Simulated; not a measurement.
# Ba4As4Zn2, r2SCAN: a self-consistent calculation at fixed positions

Program: an electronic-structure code (development build), plane waves with its own PAW datasets. The cell matches entry 4315625 of the Crystallography Open Database, at 0.983 times its volume per atom.

## Input

Lengths are in Å, energies in eV and positions fractional. Keys for the starting density, mixing and convergence are left out.

```yaml
crystal:
  lattice:
    - [-6.66196076, 3.41973028, 3.25217444]
    - [6.66196076, -3.41973028, 3.25217444]
    - [6.66196076, 3.41973028, -3.25217444]
  atoms:
    - { symbol: Ba, position: [0.30525, 0.36058, 0.66583] }
    - { symbol: Ba, position: [0.69475, 0.63942, 0.33417] }
    - { symbol: Ba, position: [0.19475, 0.86058, 0.05533] }
    - { symbol: Ba, position: [0.80525, 0.13942, 0.94467] }
    - { symbol: As, position: [0.2974, 0.10827, 0.40567] }
    - { symbol: As, position: [0.7026, 0.89173, 0.59433] }
    - { symbol: As, position: [0.2026, 0.60827, 0.81087] }
    - { symbol: As, position: [0.7974, 0.39173, 0.18913] }
    - { symbol: Zn, position: [0.25, 0.75, 0.5] }
    - { symbol: Zn, position: [0.75, 0.25, 0.5] }
kpoints:
  mp_grid: { grid: [4, 3, 3], shift: [0.0, 0.5, 0.0] }
magnetization:
  spin_polarized: false
scf:
  occupations: { method: fermi_dirac }
  lower_state_search: "off"
hamiltonian:
  pseudopotentials: { kind: paw }
  xc: r2scan
basis:
  ecutwfc: 500
```

## Result

- Free energy: -49979.1121 eV per cell, -4997.9112 eV per atom (its zero depends on the PAW datasets)
- Energy extrapolated to zero smearing: -49979.1108 eV per cell
- Valence electrons: 124
- k-points at the start of the run: 19
- Spin: not polarised

Electrons near each atom are the smooth valence density's integral over a sphere (radii in Å: Ba 1.40, As 1.40, Zn 1.40). The spheres may overlap, only waves up to 11 Å⁻¹ are summed, and the values aren't ionic charges.

| Atom | Electrons |
|---|---|
| Ba 1 | 7.37 |
| Ba 2 | 7.37 |
| Ba 3 | 7.37 |
| Ba 4 | 7.37 |
| As 5 | 14.17 |
| As 6 | 14.17 |
| As 7 | 14.17 |
| As 8 | 14.17 |
| Zn 9 | 11.35 |
| Zn 10 | 11.35 |

Long-wave Fourier components of the smooth valence density, as the integral over the cell of the density times exp(-iG·r), in electrons:

| h k l | d, Å | Re | Im |
|---|---|---|---|
| 1 -1 -1 | 6.662 | 28.1 | 0.00 |
| 0 0 1 | 6.085 | -27.7 | 0.00 |
| 1 -1 0 | 6.085 | -27.7 | 0.00 |
| 0 1 1 | 3.848 | -25.6 | 0.00 |
| 1 0 -2 | 3.848 | -25.6 | 0.00 |
| 1 -2 0 | 3.848 | 25.6 | 0.00 |
| 2 -1 -1 | 3.848 | 25.6 | 0.00 |
| 1 -1 -2 | 3.725 | -17.9 | 0.00 |
| 2 -2 -1 | 3.725 | -17.9 | 0.00 |
| 1 -1 1 | 3.420 | -31.7 | 0.00 |
| 2 -2 -2 | 3.331 | -37.1 | 0.00 |
| 1 1 -1 | 3.252 | 41.0 | 0.00 |
| 0 0 2 | 3.042 | 11.8 | 0.00 |
| 2 -2 0 | 3.042 | 11.8 | 0.00 |

This state isn't known to be the ground state.
